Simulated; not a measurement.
# Pd3Tl3Dy3, r2SCAN: a self-consistent calculation at fixed positions

Program: an electronic-structure code (development build), plane waves with its own PAW datasets. The cell matches entry 1524359 of the Crystallography Open Database, at 0.996 times its volume per atom.

## Input

Lengths are in Å, energies in eV and positions fractional. Keys for the starting density, mixing and convergence are left out.

```yaml
crystal:
  lattice:
    - [7.710335, 0.0, 0.0]
    - [-3.855168, 6.67735, 0.0]
    - [0.0, 0.0, 3.72533]
  atoms:
    - { symbol: Pd, position: [0.0, 0.0, 0.5] }
    - { symbol: Pd, position: [0.3333, 0.6667, 0.0] }
    - { symbol: Pd, position: [0.6667, 0.3333, 0.0] }
    - { symbol: Tl, position: [0.245, 0.0, 0.0] }
    - { symbol: Tl, position: [0.755, 0.755, 0.0] }
    - { symbol: Tl, position: [0.0, 0.245, 0.0] }
    - { symbol: Dy, position: [0.585, 0.0, 0.5] }
    - { symbol: Dy, position: [0.415, 0.415, 0.5] }
    - { symbol: Dy, position: [0.0, 0.585, 0.5] }
kpoints:
  mp_grid: { grid: [3, 3, 5], shift: [0.0, 0.0, 0.0] }
magnetization:
  spin_polarized: false
scf:
  occupations: { method: gaussian, width: 0.0926 }
  lower_state_search: standard
hamiltonian:
  pseudopotentials: { kind: paw }
  xc: r2scan
basis:
  ecutwfc: 500
```

## Result

- Free energy: -87178.6758 eV per cell, -9686.5195 eV per atom (its zero depends on the PAW datasets)
- Energy extrapolated to zero smearing: -87178.5570 eV per cell
- Valence electrons: 153
- k-points at the start of the run: 23 (the crystal's symmetry wasn't imposed)
- Spin: not polarised

Electrons near each atom are the smooth valence density's integral over a sphere (radii in Å: Pd 1.40, Tl 1.40, Dy 1.40). The spheres may overlap, only waves up to 11 Å⁻¹ are summed, and the values aren't ionic charges.

| Atom | Electrons |
|---|---|
| Pd 1 | 17.63 |
| Pd 2 | 17.39 |
| Pd 3 | 17.39 |
| Tl 4 | 11.53 |
| Tl 5 | 11.53 |
| Tl 6 | 11.53 |
| Dy 7 | 17.85 |
| Dy 8 | 17.85 |
| Dy 9 | 17.85 |

Long-wave Fourier components of the smooth valence density, as its integral over the cell times exp(-iG·r), in electrons:

| h k l | d, Å | Re | Im |
|---|---|---|---|
| 0 1 0 | 6.677 | -0.89 | 0.01 |
| 1 -1 0 | 6.677 | -0.90 | 0.00 |
| 1 0 0 | 6.677 | -0.89 | 0.01 |
| 1 -2 0 | 3.855 | 14.9 | 11.0 |
| 1 1 0 | 3.855 | 14.9 | 11.0 |
| 2 -1 0 | 3.855 | 14.9 | -11.0 |
| 0 0 1 | 3.725 | -4.23 | 0.00 |
| 0 2 0 | 3.339 | 18.9 | -0.01 |
| 2 -2 0 | 3.339 | 18.9 | 0.00 |
| 2 0 0 | 3.339 | 18.9 | -0.01 |
| 0 1 1 | 3.253 | -7.34 | 0.00 |
| 0 1 -1 | 3.253 | -7.34 | 0.00 |
| 1 -1 1 | 3.253 | -7.35 | 0.00 |
| 1 -1 -1 | 3.253 | -7.36 | 0.00 |

This state isn't known to be the ground state.
